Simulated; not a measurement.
# Li2CaF7Zr, PBE: a self-consistent calculation at fixed positions

Program: an electronic-structure code (development build), plane waves with its own PAW datasets. The cell is a crystal's, with a point defect. It was generated, and needn't be a real material.

## Input

Lengths are in Å, energies in eV and positions fractional. Keys for the starting density, mixing and convergence are left out.

```yaml
crystal:
  lattice:
    - [-0.027078, 5.164676, -0.015279]
    - [5.159613, -0.027078, 0.017464]
    - [2.548269, 2.584546, -5.333545]
  atoms:
    - { symbol: Li, position: [0.525966, 0.508732, 0.984995] }
    - { symbol: Ca, position: [0.940503, 0.98217, 0.023622] }
    - { symbol: F, position: [0.558469, 0.699217, 0.167537] }
    - { symbol: F, position: [0.322964, 0.762092, 0.812399] }
    - { symbol: F, position: [0.844787, 0.498949, 0.830634] }
    - { symbol: F, position: [0.013008, 0.577602, 0.366603] }
    - { symbol: F, position: [0.360456, 0.361949, 0.659854] }
    - { symbol: F, position: [0.63132, 0.999625, 0.381842] }
    - { symbol: F, position: [0.978413, 0.993951, 0.643538] }
    - { symbol: Zr, position: [0.24971, 0.746676, 0.502862] }
    - { symbol: Li, position: [0.73853, 0.255669, 0.488955] }
kpoints:
  mp_grid: { grid: [4, 4, 4], shift: [0.0, 0.0, 0.0] }
magnetization:
  spin_polarized: false
scf:
  occupations: { method: fermi_dirac, width: 0.0328 }
  lower_state_search: "off"
hamiltonian:
  pseudopotentials: { kind: paw }
  xc: pbe
basis:
  ecutwfc: 420
```

## Result

- Free energy: -12084.2746 eV per cell, -1098.5704 eV per atom (its zero depends on the PAW datasets)
- Energy extrapolated to zero smearing: -12084.2617 eV per cell
- Valence electrons: 77
- k-points at the start of the run: 36
- Spin: not polarised

Electrons near each atom are the smooth valence density's integral over a sphere (radii in Å: Li 1.40, Ca 1.40, F 0.96, Zr 1.40). The spheres may overlap, only waves up to 11 Å⁻¹ are summed, and the values aren't ionic charges.

| Atom | Electrons |
|---|---|
| Li 1 | 4.74 |
| Ca 2 | 8.56 |
| F 3 | 6.77 |
| F 4 | 6.73 |
| F 5 | 6.78 |
| F 6 | 6.74 |
| F 7 | 6.74 |
| F 8 | 6.78 |
| F 9 | 6.75 |
| Zr 10 | 10.21 |
| Li 11 | 3.47 |

Long-wave Fourier components of the smooth valence density, as its integral over the cell times exp(-iG·r), in electrons:

| h k l | d, Å | Re | Im |
|---|---|---|---|
| 0 0 1 | 5.335 | -9.02 | 6.57 |
| 1 0 1 | 4.659 | 9.12 | 13.8 |
| 0 1 0 | 4.657 | -0.06 | 17.9 |
| 1 0 0 | 4.638 | 3.55 | -1.15 |
| 0 1 1 | 4.633 | 4.01 | -2.58 |
| 1 -1 0 | 3.669 | -3.50 | 5.94 |
| 1 1 1 | 3.631 | 4.14 | -1.71 |
| 1 -1 1 | 3.036 | 19.6 | 4.25 |
| 1 -1 -1 | 3.011 | 6.29 | -4.01 |
| 1 1 0 | 3.002 | 11.9 | 2.79 |
| 1 1 2 | 3.001 | 12.8 | -5.75 |
| 0 1 -1 | 2.937 | -6.40 | 4.77 |
| 1 0 2 | 2.937 | -0.17 | 3.59 |
| 1 0 -1 | 2.921 | -9.00 | 2.86 |

This state isn't known to be the ground state.
